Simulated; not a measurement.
# H6Ca2Ni2, r2SCAN: a self-consistent calculation at fixed positions

Program: an electronic-structure code (development build), plane waves with its own PAW datasets. The cell is a slab in vacuum. It was generated, and needn't be a real material.

## Input

Lengths are in Å, energies in eV and positions fractional. Keys for the starting density, mixing and convergence are left out.

```yaml
crystal:
  lattice:
    - [4.869462, 0.0, 0.0]
    - [0.045369, -3.454505, 0.0]
    - [0.0, 0.0, 20.72693437]
  atoms:
    - { symbol: H, position: [0.383919, 0.994902, 0.41308232], spin: 0.0 }
    - { symbol: H, position: [0.864754, 0.997776, 0.54132428], spin: 0.0 }
    - { symbol: H, position: [0.839421, 0.989266, 0.41009441], spin: 0.0 }
    - { symbol: H, position: [0.383749, 0.016922, 0.52157347], spin: 0.0 }
    - { symbol: H, position: [0.573602, 0.426292, 0.46726339], spin: 0.0 }
    - { symbol: H, position: [0.101801, 0.470543, 0.58990559], spin: 0.0 }
    - { symbol: Ca, position: [0.100038, 0.441011, 0.47131704], spin: 0.0 }
    - { symbol: Ca, position: [0.590024, 0.46133, 0.58044982], spin: 0.0 }
    - { symbol: Ni, position: [0.598497, 0.015464, 0.46781033], spin: 2.0 }
    - { symbol: Ni, position: [0.053913, 0.008851, 0.5718601], spin: 2.0 }
kpoints:
  mp_grid: { grid: [4, 5, 1], shift: [0.0, 0.5, 0.0] }
magnetization:
  spin_polarized: true
scf:
  occupations: { method: cold, width: 0.0791 }
hamiltonian:
  pseudopotentials: { kind: paw }
  xc: r2scan
efield:
  axis: 3
  dipole_correction: true
  amplitude: 0.025
basis:
  ecutwfc: 500
```

## Result

- Free energy: -15429.0824 eV per cell, -1542.9082 eV per atom (its zero depends on the PAW datasets)
- Energy extrapolated to zero smearing: -15429.0831 eV per cell
- Valence electrons: 62
- k-points at the start of the run: 11
- Spin: collinear
- Total spin moment of the cell: about 0.7 μB

Electrons near each atom are the smooth valence density's integral over a sphere (radii in Å: H 0.66, Ca 1.40, Ni 1.38). The spheres may overlap, only waves up to 11 Å⁻¹ are summed, and the values aren't ionic charges. The spin moments are the program's own, from other spheres that don't overlap.

| Atom | Electrons | Spin moment, μB |
|---|---|---|
| H 1 | 0.67 | 0.02 |
| H 2 | 1.23 | 0.00 |
| H 3 | 0.64 | 0.01 |
| H 4 | 0.75 | 0.00 |
| H 5 | 0.77 | 0.00 |
| H 6 | 0.68 | 0.00 |
| Ca 7 | 8.59 | 0.02 |
| Ca 8 | 8.56 | 0.03 |
| Ni 9 | 18.35 | 0.27 |
| Ni 10 | 18.34 | -0.03 |

Long-wave Fourier components of the smooth valence density, as its integral over the cell times exp(-iG·r), in electrons:

| h k l | d, Å | Re | Im |
|---|---|---|---|
| 0 0 1 | 20.727 | -57.3 | 6.82 |
| 0 0 2 | 10.364 | 44.6 | -10.9 |
| 0 0 3 | 6.909 | -27.5 | 10.6 |
| 0 0 4 | 5.182 | 10.1 | -5.88 |
| 1 0 0 | 4.869 | 1.60 | 3.70 |
| 1 0 1 | 4.740 | 0.96 | 2.24 |
| 1 0 -1 | 4.740 | -2.78 | -9.51 |
| 1 0 2 | 4.407 | -4.51 | -7.34 |
| 1 0 -2 | 4.407 | 2.57 | 14.2 |
| 0 0 5 | 4.145 | 3.99 | -2.17 |
| 1 0 3 | 3.980 | 8.43 | 10.8 |
| 1 0 -3 | 3.980 | -1.26 | -17.2 |
| 1 0 4 | 3.548 | -12.0 | -12.2 |
| 1 0 -4 | 3.548 | -0.60 | 18.0 |

This state isn't known to be the ground state.
